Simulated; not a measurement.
# Mg2V2O6Re, r2SCAN +U: a self-consistent calculation at fixed positions

Program: an electronic-structure code (development build), plane waves with its own PAW datasets. The cell is a crystal's, with a point defect. It was generated, and needn't be a real material.

## Input

Lengths are in Å, energies in eV and positions fractional. Keys for the starting density, mixing and convergence are left out.

```yaml
crystal:
  lattice:
    - [5.400331, -0.005365, -0.006749]
    - [2.705297, -5.16443, -0.003972]
    - [0.006809, -0.00063, -5.439937]
  atoms:
    - { symbol: Mg, position: [0.446419, 0.146003, 0.014281] }
    - { symbol: Mg, position: [0.563665, 0.8587, 0.505325] }
    - { symbol: V, position: [0.069181, 0.871195, 0.994632] }
    - { symbol: V, position: [0.941854, 0.120604, 0.503548] }
    - { symbol: O, position: [0.238944, 0.013166, 0.725939] }
    - { symbol: O, position: [0.779138, 0.978096, 0.230198] }
    - { symbol: O, position: [0.76409, 0.001952, 0.733746] }
    - { symbol: O, position: [0.260229, 0.98118, 0.242872] }
    - { symbol: O, position: [0.225402, 0.536953, 0.968371] }
    - { symbol: O, position: [0.775497, 0.450647, 0.471161] }
    - { symbol: Re, position: [0.635029, 0.537535, 0.088272] }
  symmetry: { detect: false, time_reversal: true }
kpoints:
  mp_grid: { grid: [4, 4, 4], shift: [0.5, 0.0, 0.5] }
magnetization:
  spin_polarized: true
scf:
  occupations: { method: fermi_dirac }
  lower_state_search: "off"
hamiltonian:
  pseudopotentials: { kind: paw }
  xc: r2scan
  hubbard:
    projectors: all-electron-ortho-atomic
    sites:
      - { species: Re, l: d, u_eff: 1.68 }
      - { species: V, l: d, u_eff: 1.31 }
basis:
  ecutwfc: 500
```

## Result

- Free energy: -23981.1186 eV per cell, -2180.1017 eV per atom (its zero depends on the PAW datasets)
- Energy extrapolated to zero smearing: -23981.1060 eV per cell
- Valence electrons: 97
- k-points at the start of the run: 32
- Spin: collinear
- Total spin moment of the cell: about 5.0 μB

Electrons near each atom are the smooth valence density's integral over a sphere (radii in Å: Mg 1.40, V 1.40, O 0.95, Re 1.40). The spheres may overlap, only waves up to 11 Å⁻¹ are summed, and the values aren't ionic charges. The spin moments are the program's own, from other spheres that don't overlap.

| Atom | Electrons | Spin moment, μB |
|---|---|---|
| Mg 1 | 9.50 | 0.00 |
| Mg 2 | 9.61 | 0.00 |
| V 3 | 13.31 | -1.07 |
| V 4 | 13.44 | 1.08 |
| O 5 | 5.80 | 0.03 |
| O 6 | 5.80 | 0.07 |
| O 7 | 5.80 | 0.03 |
| O 8 | 5.78 | 0.07 |
| O 9 | 5.74 | 0.14 |
| O 10 | 5.77 | -0.06 |
| Re 11 | 13.22 | 2.51 |

Long-wave Fourier components of the smooth valence density, as its integral over the cell times exp(-iG·r), in electrons:

| h k l | d, Å | Re | Im |
|---|---|---|---|
| 0 0 1 | 5.440 | 9.90 | -6.15 |
| 0 1 0 | 5.162 | 25.7 | 3.50 |
| 1 1 0 | 4.789 | 12.6 | -9.64 |
| 1 0 0 | 4.781 | -0.67 | 8.33 |
| 0 1 1 | 3.745 | -7.61 | 11.1 |
| 0 1 -1 | 3.744 | -11.0 | 0.92 |
| 1 1 1 | 3.599 | -2.01 | 16.1 |
| 1 0 1 | 3.595 | -0.58 | -11.0 |
| 1 1 -1 | 3.590 | 9.93 | 19.3 |
| 1 0 -1 | 3.587 | -11.2 | -19.9 |
| 1 2 0 | 2.905 | -0.39 | 7.61 |
| 1 -1 0 | 2.899 | 6.18 | -4.75 |
| 0 0 2 | 2.720 | 23.2 | -8.71 |
| 2 1 0 | 2.700 | 22.5 | 6.98 |

This state isn't known to be the ground state.
